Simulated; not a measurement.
# CRe3Sn, a composed functional: a self-consistent calculation at fixed positions

Program: an electronic-structure code (development build), plane waves with its own PAW datasets. The cell is a known structure type with other elements put in, at an estimated volume. It was generated, and needn't be a real material.

## Input

Lengths are in Å, energies in eV and positions fractional. Keys for the starting density, mixing and convergence are left out.

```yaml
crystal:
  lattice:
    - [4.271872, 0.0, 0.0]
    - [0.0, 4.271872, 0.0]
    - [0.0, 0.0, 4.271872]
  atoms:
    - { symbol: C, position: [0.5, 0.5, 0.5], spin: 0.0 }
    - { symbol: Re, position: [0.5, 0.5, 0.0], spin: -2.0 }
    - { symbol: Re, position: [0.0, 0.5, 0.5], spin: -2.0 }
    - { symbol: Re, position: [0.5, 0.0, 0.5], spin: 2.0 }
    - { symbol: Sn, position: [0.0, 0.0, 0.0], spin: 0.0 }
kpoints:
  mp_grid: { grid: [4, 4, 4], shift: [0, 0, 0] }
magnetization:
  spin_polarized: true
scf:
  occupations: { method: fermi_dirac, width: 0.0166 }
hamiltonian:
  pseudopotentials: { kind: paw }
  xc:
    exchange: pbe
    correlation: pbe
    exx: { coeff: 0.242, omega: 0.322 }
basis:
  ecutwfc: 420
```

## Result

- Free energy: -38883.5592 eV per cell, -7776.7118 eV per atom (its zero depends on the PAW datasets)
- Energy extrapolated to zero smearing: -38883.5585 eV per cell
- Valence electrons: 63
- k-points at the start of the run: 18
- Spin: collinear
- Total spin moment of the cell: about -1.9 μB

Electrons near each atom are the smooth valence density's integral over a sphere (radii in Å: C 1.06, Re 1.40, Sn 1.40). The spheres may overlap, only waves up to 11 Å⁻¹ are summed, and the values aren't ionic charges. The spin moments are the program's own, from other spheres that don't overlap.

| Atom | Electrons | Spin moment, μB |
|---|---|---|
| C 1 | 4.19 | 0.07 |
| Re 2 | 13.66 | -0.44 |
| Re 3 | 13.66 | -0.44 |
| Re 4 | 13.66 | -0.44 |
| Sn 5 | 12.25 | 0.07 |

Long-wave Fourier components of the smooth valence density, as its integral over the cell times exp(-iG·r), in electrons:

| h k l | d, Å | Re | Im |
|---|---|---|---|
| 0 0 1 | 4.272 | -3.59 | 0.00 |
| 0 1 0 | 4.272 | -3.59 | 0.00 |
| 1 0 0 | 4.272 | -3.59 | 0.00 |
| 0 1 1 | 3.021 | 2.19 | 0.00 |
| 0 1 -1 | 3.021 | 2.19 | 0.00 |
| 1 0 1 | 3.021 | 2.19 | 0.00 |
| 1 0 -1 | 3.021 | 2.19 | 0.00 |
| 1 1 0 | 3.021 | 2.19 | 0.00 |
| 1 -1 0 | 3.021 | 2.19 | 0.00 |
| 1 1 1 | 2.466 | 24.0 | 0.00 |
| 1 1 -1 | 2.466 | 24.0 | 0.00 |
| 1 -1 1 | 2.466 | 24.0 | 0.00 |
| 1 -1 -1 | 2.466 | 24.0 | 0.00 |
| 0 0 2 | 2.136 | 22.4 | 0.00 |

This state isn't known to be the ground state.
